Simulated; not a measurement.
# Te4CrNb2, r2SCAN with spin-orbit coupling: a self-consistent calculation at fixed positions

Program: an electronic-structure code (development build), plane waves with its own PAW datasets. The cell is a known structure type with other elements put in, then strained and with its atoms displaced. It was generated, and needn't be a real material.

## Input

Lengths are in Å, energies in eV and positions fractional. Keys for the starting density, mixing and convergence are left out.

```yaml
crystal:
  lattice:
    - [-0.015464, 3.654231, -0.061638]
    - [4.104489, -1.942065, 5.843617]
    - [3.311646, 0.083787, -5.940911]
  atoms:
    - { symbol: Te, position: [0.575318, 0.251819, 0.995572] }
    - { symbol: Te, position: [0.347885, 0.712495, 0.034899] }
    - { symbol: Cr, position: [0.965374, 0.991339, 0.006467], spin: 3, spin_axis: [0.48686, 0.01232, -0.87339] }
    - { symbol: Te, position: [0.883896, 0.769718, 0.508845] }
    - { symbol: Te, position: [0.104464, 0.214999, 0.457077] }
    - { symbol: Nb, position: [0.243365, 0.526368, 0.339464], spin: 1, spin_axis: [0.48686, 0.01232, -0.87339] }
    - { symbol: Nb, position: [0.679782, 0.487109, 0.690764], spin: 1, spin_axis: [0.48686, 0.01232, -0.87339] }
kpoints:
  mp_grid: { grid: [5, 3, 3], shift: [0.0, 0.0, 0.0] }
magnetization:
  noncollinear: true
  spin_orbit: true
scf:
  occupations: { method: fermi_dirac, width: 0.0899 }
hamiltonian:
  pseudopotentials: { kind: paw_fr }
  xc: r2scan
basis:
  ecutwfc: 500
```

## Result

- Free energy: -40433.1921 eV per cell, -5776.1703 eV per atom (its zero depends on the PAW datasets)
- Energy extrapolated to zero smearing: -40433.1569 eV per cell
- Valence electrons: 104
- k-points at the start of the run: 45
- Spin: spinor wavefunctions
- Total spin moment of the cell: about (1.8, 0.1, -3.1) μB

Electrons near each atom are the smooth valence density's integral over a sphere (radii in Å: Te 1.40, Cr 1.40, Nb 1.40). The spheres may overlap, only waves up to 11 Å⁻¹ are summed, and the values aren't ionic charges. The spin moments are the program's own, under a smooth weight round each atom that overlaps its neighbours', so an atom can show some of a neighbour's spin and they needn't add up to the total.

| Atom | Electrons | Spin moment (x, y, z), μB |
|---|---|---|
| Te 1 | 14.31 | -0.01, 0.00, 0.02 |
| Te 2 | 14.32 | -0.01, 0.00, 0.03 |
| Cr 3 | 13.23 | 1.54, 0.04, -2.77 |
| Te 4 | 14.56 | -0.01, 0.00, 0.01 |
| Te 5 | 14.45 | -0.01, 0.00, 0.01 |
| Nb 6 | 11.74 | 0.01, 0.00, -0.02 |
| Nb 7 | 11.47 | 0.01, 0.00, -0.01 |

Long-wave Fourier components of the smooth valence density, as its integral over the cell times exp(-iG·r), in electrons:

| h k l | d, Å | Re | Im |
|---|---|---|---|
| 0 1 0 | 6.407 | -8.01 | 1.45 |
| 0 0 1 | 6.129 | 2.81 | -5.08 |
| 0 1 -1 | 5.880 | 12.8 | 0.17 |
| 0 1 1 | 3.700 | 12.7 | -2.23 |
| 0 2 -1 | 3.537 | 8.77 | -4.94 |
| 1 -1 0 | 3.535 | 15.8 | 0.36 |
| 1 0 0 | 3.491 | 7.64 | -1.82 |
| 0 1 -2 | 3.396 | 10.1 | 1.24 |
| 1 -1 1 | 3.252 | 0.24 | 2.02 |
| 0 2 0 | 3.204 | -13.7 | -6.30 |
| 1 0 -1 | 3.182 | -2.82 | 3.67 |
| 0 0 2 | 3.064 | 37.5 | 1.10 |
| 0 2 -2 | 2.940 | -34.2 | -3.68 |
| 1 0 1 | 2.903 | -31.6 | -4.33 |

This state isn't known to be the ground state.
